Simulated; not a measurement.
# Hf2SiSe2, a composed functional: a self-consistent calculation at fixed positions

Program: an electronic-structure code (development build), plane waves with its own PAW datasets. The cell is a crystal's, with a point defect. It was generated, and needn't be a real material.

## Input

Lengths are in Å, energies in eV and positions fractional. Keys for the starting density, mixing and convergence are left out.

```yaml
crystal:
  lattice:
    - [3.737275, -0.033133, -0.010744]
    - [-0.033133, 3.714342, -0.019659]
    - [-0.024626, -0.045059, 8.775146]
  atoms:
    - { symbol: Hf, position: [0.935475, 0.513399, 0.250558] }
    - { symbol: Hf, position: [0.530395, 0.002214, 0.716802] }
    - { symbol: Si, position: [0.5222, 0.527185, 0.984722] }
    - { symbol: Se, position: [0.985013, 0.556669, 0.589419] }
    - { symbol: Se, position: [0.473287, 0.998652, 0.406714] }
kpoints:
  mp_grid: { grid: [5, 5, 2], shift: [0.0, 0.5, 0.0] }
magnetization:
  spin_polarized: false
scf:
  occupations: { method: gaussian, width: 0.0136 }
  lower_state_search: "off"
hamiltonian:
  pseudopotentials: { kind: paw }
  xc: { exchange: { slater: 0.24, pbe: 0.76 }, correlation: pbe }
basis:
  ecutwfc: 420
```

## Result

- Free energy: -42791.1633 eV per cell, -8558.2327 eV per atom (its zero depends on the PAW datasets)
- Energy extrapolated to zero smearing: -42791.1630 eV per cell
- Valence electrons: 88
- k-points at the start of the run: 26
- Spin: not polarised

Electrons near each atom are the smooth valence density's integral over a sphere (radii in Å: Hf 1.40, Si 1.40, Se 1.40). The spheres may overlap, only waves up to 11 Å⁻¹ are summed, and the values aren't ionic charges.

| Atom | Electrons |
|---|---|
| Hf 1 | 23.68 |
| Hf 2 | 23.80 |
| Si 3 | 2.92 |
| Se 4 | 15.14 |
| Se 5 | 15.10 |

Long-wave Fourier components of the smooth valence density, as its integral over the cell times exp(-iG·r), in electrons:

| h k l | d, Å | Re | Im |
|---|---|---|---|
| 0 0 1 | 8.775 | -27.1 | -0.50 |
| 0 0 2 | 4.387 | -27.1 | -7.67 |
| 1 0 0 | 3.737 | -2.90 | 10.8 |
| 0 1 0 | 3.714 | -0.90 | 6.09 |
| 1 0 -1 | 3.445 | -0.14 | 22.8 |
| 0 1 -1 | 3.433 | -5.38 | -27.7 |
| 1 0 1 | 3.431 | 4.31 | -22.5 |
| 0 1 1 | 3.407 | -6.04 | 21.1 |
| 0 0 3 | 2.925 | 14.4 | 3.57 |
| 1 0 -2 | 2.853 | -4.32 | 2.70 |
| 0 1 -2 | 2.849 | -2.62 | -11.0 |
| 1 0 2 | 2.837 | 3.27 | -21.8 |
| 0 1 2 | 2.820 | 3.62 | 11.9 |
| 1 -1 0 | 2.658 | -47.8 | -10.6 |

This state isn't known to be the ground state.
